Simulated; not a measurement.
# F8Ba2Cu2, a composed functional: a self-consistent calculation at fixed positions

Program: an electronic-structure code (development build), plane waves with its own PAW datasets. The cell is a slab in vacuum. It was generated, and needn't be a real material.

## Input

Lengths are in Å, energies in eV and positions fractional. Keys for the starting density, mixing and convergence are left out.

```yaml
crystal:
  lattice:
    - [5.358563, 0.0, 0.0]
    - [0.09421, -6.977875, 0.0]
    - [0.0, 0.0, 20.8846616]
  atoms:
    - { symbol: F, position: [0.960052, 0.232252, 0.49513821] }
    - { symbol: F, position: [0.445268, 0.972383, 0.52290704] }
    - { symbol: F, position: [0.663522, 0.047308, 0.40699726] }
    - { symbol: F, position: [0.158636, 0.979922, 0.41131549] }
    - { symbol: F, position: [0.743831, 0.556752, 0.57374561] }
    - { symbol: F, position: [0.245298, 0.643567, 0.44668426] }
    - { symbol: F, position: [0.211285, 0.497832, 0.57596793] }
    - { symbol: F, position: [0.751178, 0.699039, 0.44421972] }
    - { symbol: Ba, position: [0.980114, 0.833938, 0.53612435] }
    - { symbol: Ba, position: [0.490579, 0.352108, 0.47918561] }
    - { symbol: Cu, position: [0.933395, 0.35016, 0.59300274] }
    - { symbol: Cu, position: [0.48538, 0.843557, 0.42872219] }
kpoints:
  mp_grid: { grid: [4, 3, 1], shift: [0.0, 0.5, 0.0] }
magnetization:
  spin_polarized: false
scf:
  occupations: { method: fermi_dirac }
  lower_state_search: "off"
hamiltonian:
  pseudopotentials: { kind: paw }
  xc: { exchange: b88, correlation: pbe }
efield:
  axis: 3
  dipole_correction: true
basis:
  ecutwfc: 420
```

## Result

- Free energy: -31698.6296 eV per cell, -2641.5525 eV per atom (its zero depends on the PAW datasets)
- Energy extrapolated to zero smearing: -31698.5351 eV per cell
- Valence electrons: 114
- k-points at the start of the run: 7
- Spin: not polarised

Electrons near each atom are the smooth valence density's integral over a sphere (radii in Å: F 0.96, Ba 1.40, Cu 1.40). The spheres may overlap, only waves up to 11 Å⁻¹ are summed, and the values aren't ionic charges.

| Atom | Electrons |
|---|---|
| F 1 | 6.65 |
| F 2 | 6.69 |
| F 3 | 6.67 |
| F 4 | 6.59 |
| F 5 | 6.75 |
| F 6 | 6.69 |
| F 7 | 6.71 |
| F 8 | 6.74 |
| Ba 9 | 7.36 |
| Ba 10 | 7.34 |
| Cu 11 | 18.86 |
| Cu 12 | 19.43 |

Long-wave Fourier components of the smooth valence density, as the integral over the cell of the density times exp(-iG·r), in electrons:

| h k l | d, Å | Re | Im |
|---|---|---|---|
| 0 0 1 | 20.885 | -103 | -2.09 |
| 0 0 2 | 10.442 | 73.5 | 4.48 |
| 0 1 0 | 6.978 | -0.18 | 8.20 |
| 0 0 3 | 6.962 | -34.3 | -7.12 |
| 0 1 1 | 6.618 | 13.7 | -27.0 |
| 0 1 -1 | 6.618 | -14.0 | 10.5 |
| 0 1 2 | 5.802 | -22.5 | 38.8 |
| 0 1 -2 | 5.802 | 24.8 | -23.1 |
| 1 0 0 | 5.358 | 0.63 | 5.43 |
| 0 0 4 | 5.221 | -3.52 | 9.57 |
| 1 0 1 | 5.190 | -3.57 | 13.1 |
| 1 0 -1 | 5.190 | 4.55 | -21.7 |
| 0 1 3 | 4.928 | 24.4 | -38.7 |
| 0 1 -3 | 4.928 | -29.5 | 26.5 |

This state isn't known to be the ground state.
